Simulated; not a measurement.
# Al2Se4Hg, LDA: a self-consistent calculation at fixed positions

Program: an electronic-structure code (development build), plane waves with its own PAW datasets. The cell is a slab in vacuum. It was generated, and needn't be a real material.

## Input

Lengths are in Å, energies in eV and positions fractional. Keys for the starting density, mixing and convergence are left out.

```yaml
crystal:
  lattice:
    - [6.929179, 0.0, 0.0]
    - [2.283499, 5.136552, 0.0]
    - [0.0, 0.0, 18.09534125]
  atoms:
    - { symbol: Al, position: [0.702646, 0.636821, 0.49728814] }
    - { symbol: Se, position: [0.980767, 0.268182, 0.53007919] }
    - { symbol: Se, position: [0.394685, 0.55615, 0.46269642] }
    - { symbol: Se, position: [0.807667, 0.833758, 0.39551261] }
    - { symbol: Se, position: [0.592858, 0.960237, 0.60448739] }
    - { symbol: Hg, position: [0.097155, 0.947556, 0.43150526] }
    - { symbol: Al, position: [0.290225, 0.357785, 0.56634406] }
kpoints:
  mp_grid: { grid: [3, 4, 1], shift: [0.5, 0.5, 0.0] }
magnetization:
  spin_polarized: false
scf:
  occupations: { method: fermi_dirac }
hamiltonian:
  pseudopotentials: { kind: paw }
  xc: lda
basis:
  ecutwfc: 420
```

## Result

- Free energy: -36081.6997 eV per cell, -5154.5285 eV per atom (its zero depends on the PAW datasets)
- Energy extrapolated to zero smearing: -36081.6822 eV per cell
- Valence electrons: 90
- k-points at the start of the run: 6
- Spin: not polarised

Electrons near each atom are the smooth valence density's integral over a sphere (radii in Å: Al 1.40, Se 1.40, Hg 1.40). The spheres may overlap, only waves up to 11 Å⁻¹ are summed, and the values aren't ionic charges.

| Atom | Electrons |
|---|---|
| Al 1 | 2.27 |
| Se 2 | 15.21 |
| Se 3 | 15.16 |
| Se 4 | 15.06 |
| Se 5 | 14.93 |
| Hg 6 | 18.79 |
| Al 7 | 1.91 |

Long-wave Fourier components of the smooth valence density, as its integral over the cell times exp(-iG·r), in electrons:

| h k l | d, Å | Re | Im |
|---|---|---|---|
| 0 0 1 | 18.095 | -79.2 | -7.84 |
| 0 0 2 | 9.048 | 51.8 | 13.8 |
| 1 0 0 | 6.332 | 9.31 | 4.57 |
| 0 0 3 | 6.032 | -19.2 | -16.7 |
| 1 0 1 | 5.976 | -11.9 | -12.6 |
| 1 0 -1 | 5.976 | -7.03 | 10.1 |
| 1 0 2 | 5.188 | 15.0 | 10.2 |
| 1 0 -2 | 5.188 | 4.13 | -23.3 |
| 1 1 0 | 5.139 | 5.52 | 1.00 |
| 0 1 0 | 5.137 | 19.8 | 11.8 |
| 1 1 1 | 4.944 | -3.20 | -10.8 |
| 1 1 -1 | 4.944 | -13.4 | 14.2 |
| 0 1 1 | 4.941 | -2.96 | -8.29 |
| 0 1 -1 | 4.941 | -26.0 | -8.20 |

This state isn't known to be the ground state.
